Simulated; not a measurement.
# Pr3Ni6Si6, r2SCAN +U: a self-consistent calculation at fixed positions

Program: an electronic-structure code (development build), plane waves with its own PAW datasets. The cell is a slab in vacuum. It was generated, and needn't be a real material.

## Input

Lengths are in Å, energies in eV and positions fractional. Keys for the starting density, mixing and convergence are left out.

```yaml
crystal:
  lattice:
    - [3.923848, 0.0, 0.0]
    - [1.970831, -5.076674, 0.0]
    - [0.0, 0.0, 21.577004]
  atoms:
    - { symbol: Pr, position: [0.918492, 0.099851, 0.089103] }
    - { symbol: Pr, position: [0.816149, 0.400568, 0.250101] }
    - { symbol: Pr, position: [0.676531, 0.725302, 0.410928] }
    - { symbol: Ni, position: [0.621007, 0.735398, 0.120974] }
    - { symbol: Ni, position: [0.49967, 0.020958, 0.30006] }
    - { symbol: Ni, position: [0.354345, 0.352652, 0.457951] }
    - { symbol: Ni, position: [0.232441, 0.551631, 0.044949] }
    - { symbol: Ni, position: [0.078533, 0.858438, 0.205485] }
    - { symbol: Ni, position: [0.920272, 0.156617, 0.382896] }
    - { symbol: Si, position: [0.251368, 0.533242, 0.155479] }
    - { symbol: Si, position: [0.045346, 0.793957, 0.314399] }
    - { symbol: Si, position: [0.93281, 0.08821, 0.491508] }
    - { symbol: Si, position: [0.618517, 0.794597, 0.028263] }
    - { symbol: Si, position: [0.499056, 0.047989, 0.177559] }
    - { symbol: Si, position: [0.342004, 0.409035, 0.364933] }
kpoints:
  mp_grid: { grid: [5, 4, 1], shift: [0.0, 0.5, 0.0] }
magnetization:
  spin_polarized: false
scf:
  occupations: { method: cold, width: 0.2863 }
hamiltonian:
  pseudopotentials: { kind: paw }
  xc: r2scan
  hubbard:
    projectors: all-electron-ortho-atomic
    sites:
      - { species: Ni, l: d, u_eff: 1.75 }
      - { species: Pr, l: f, u_eff: 4.85 }
basis:
  ecutwfc: 500
```

## Result

- Free energy: -59741.7372 eV per cell, -3982.7825 eV per atom (its zero depends on the PAW datasets)
- Energy extrapolated to zero smearing: -59741.7637 eV per cell
- Valence electrons: 171
- k-points at the start of the run: 10
- Spin: not polarised

Electrons near each atom are the smooth valence density's integral over a sphere (radii in Å: Pr 1.40, Ni 1.38, Si 1.40). The spheres may overlap, only waves up to 11 Å⁻¹ are summed, and the values aren't ionic charges.

| Atom | Electrons |
|---|---|
| Pr 1 | 10.64 |
| Pr 2 | 10.51 |
| Pr 3 | 10.61 |
| Ni 4 | 18.66 |
| Ni 5 | 18.06 |
| Ni 6 | 17.93 |
| Ni 7 | 17.75 |
| Ni 8 | 18.48 |
| Ni 9 | 18.06 |
| Si 10 | 4.17 |
| Si 11 | 4.08 |
| Si 12 | 3.06 |
| Si 13 | 3.71 |
| Si 14 | 4.25 |
| Si 15 | 4.29 |

Eigenvalues of the Hubbard occupation matrices (for one spin):

- Pr 1 4f: 0.01 0.01 0.01 0.01 0.01 0.01 0.97
- Pr 2 4f: 0.01 0.01 0.01 0.01 0.01 0.01 0.98
- Pr 3 4f: 0.01 0.01 0.01 0.01 0.01 0.01 0.98
- Ni 4 3d: 0.87 0.89 0.89 0.91 0.91
- Ni 5 3d: 0.87 0.88 0.90 0.91 0.92
- Ni 6 3d: 0.85 0.87 0.90 0.93 0.94
- Ni 7 3d: 0.85 0.88 0.91 0.92 0.93
- Ni 8 3d: 0.88 0.88 0.89 0.90 0.92
- Ni 9 3d: 0.87 0.88 0.89 0.91 0.92

Long-wave Fourier components of the smooth valence density, as its integral over the cell times exp(-iG·r), in electrons:

| h k l | d, Å | Re | Im |
|---|---|---|---|
| 0 0 1 | 21.577 | -1.26 | -109 |
| 0 0 2 | 10.789 | 2.40 | -0.46 |
| 0 0 3 | 7.192 | -1.52 | -43.8 |
| 0 0 4 | 5.394 | -8.47 | 0.11 |
| 0 1 0 | 5.077 | 8.61 | 5.72 |
| 0 1 1 | 4.942 | -0.06 | 16.2 |
| 0 1 -1 | 4.942 | -16.3 | 52.9 |
| 0 1 2 | 4.593 | 4.04 | -0.94 |
| 0 1 -2 | 4.593 | -63.7 | -18.1 |
| 0 0 5 | 4.315 | -0.19 | -25.1 |
| 0 1 3 | 4.148 | 2.09 | 5.95 |
| 0 1 -3 | 4.148 | 7.92 | -27.8 |
| 0 1 4 | 3.697 | -12.7 | -10.9 |
| 0 1 -4 | 3.697 | -13.9 | -2.90 |

This state isn't known to be the ground state.
